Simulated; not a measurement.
# K4Cd2F4, r2SCAN: a self-consistent calculation at fixed positions

Program: an electronic-structure code (development build), plane waves with its own PAW datasets. The cell is a slab in vacuum. It was generated, and needn't be a real material.

## Input

Lengths are in Å, energies in eV and positions fractional. Keys for the starting density, mixing and convergence are left out.

```yaml
crystal:
  lattice:
    - [4.03127, 0.0, 0.0]
    - [2.01679, -7.373052, 0.0]
    - [0.0, 0.0, 24.03572738]
  atoms:
    - { symbol: K, position: [0.317463, 0.347601, 0.35364022] }
    - { symbol: K, position: [0.241553, 0.499553, 0.51596245] }
    - { symbol: K, position: [0.619756, 0.723042, 0.40675832] }
    - { symbol: K, position: [0.563592, 0.875049, 0.57009563] }
    - { symbol: Cd, position: [0.933624, 0.11989, 0.46034097] }
    - { symbol: Cd, position: [0.874075, 0.267409, 0.62539994] }
    - { symbol: F, position: [0.080709, 0.860813, 0.48377096] }
    - { symbol: F, position: [0.987848, 0.005012, 0.64635978] }
    - { symbol: F, position: [0.800048, 0.370882, 0.43899027] }
    - { symbol: F, position: [0.739571, 0.521955, 0.60350377] }
kpoints:
  mp_grid: { grid: [5, 3, 1], shift: [0.5, 0.5, 0.0] }
magnetization:
  spin_polarized: false
scf:
  occupations: { method: fermi_dirac }
  lower_state_search: "off"
hamiltonian:
  pseudopotentials: { kind: paw }
  xc: r2scan
efield:
  axis: 3
  dipole_correction: true
basis:
  ecutwfc: 500
```

## Result

- Free energy: -25947.9873 eV per cell, -2594.7987 eV per atom (its zero depends on the PAW datasets)
- Energy extrapolated to zero smearing: -25947.9271 eV per cell
- Valence electrons: 104
- k-points at the start of the run: 8
- Spin: not polarised

Electrons near each atom are the smooth valence density's integral over a sphere (radii in Å: K 1.40, Cd 1.40, F 0.96). The spheres may overlap, only waves up to 11 Å⁻¹ are summed, and the values aren't ionic charges.

| Atom | Electrons |
|---|---|
| K 1 | 7.82 |
| K 2 | 7.82 |
| K 3 | 7.83 |
| K 4 | 7.81 |
| Cd 5 | 19.00 |
| Cd 6 | 18.88 |
| F 7 | 6.75 |
| F 8 | 6.71 |
| F 9 | 6.78 |
| F 10 | 6.74 |

Long-wave Fourier components of the smooth valence density, as its integral over the cell times exp(-iG·r), in electrons:

| h k l | d, Å | Re | Im |
|---|---|---|---|
| 0 0 1 | 24.036 | -86.1 | 8.39 |
| 0 0 2 | 12.018 | 43.5 | -9.51 |
| 0 0 3 | 8.012 | -1.54 | 0.27 |
| 0 1 0 | 7.373 | 3.39 | -23.1 |
| 0 1 1 | 7.049 | 0.94 | 20.2 |
| 0 1 -1 | 7.049 | -8.92 | 12.6 |
| 0 1 2 | 6.285 | -0.14 | -3.39 |
| 0 1 -2 | 6.285 | 11.2 | 0.74 |
| 0 0 4 | 6.009 | -19.4 | 15.8 |
| 0 1 3 | 5.425 | -7.27 | -16.7 |
| 0 1 -3 | 5.425 | -7.77 | -6.03 |
| 0 0 5 | 4.807 | 15.7 | -30.2 |
| 0 1 4 | 4.658 | 18.9 | 26.5 |
| 0 1 -4 | 4.658 | -1.01 | 0.07 |

This state isn't known to be the ground state.
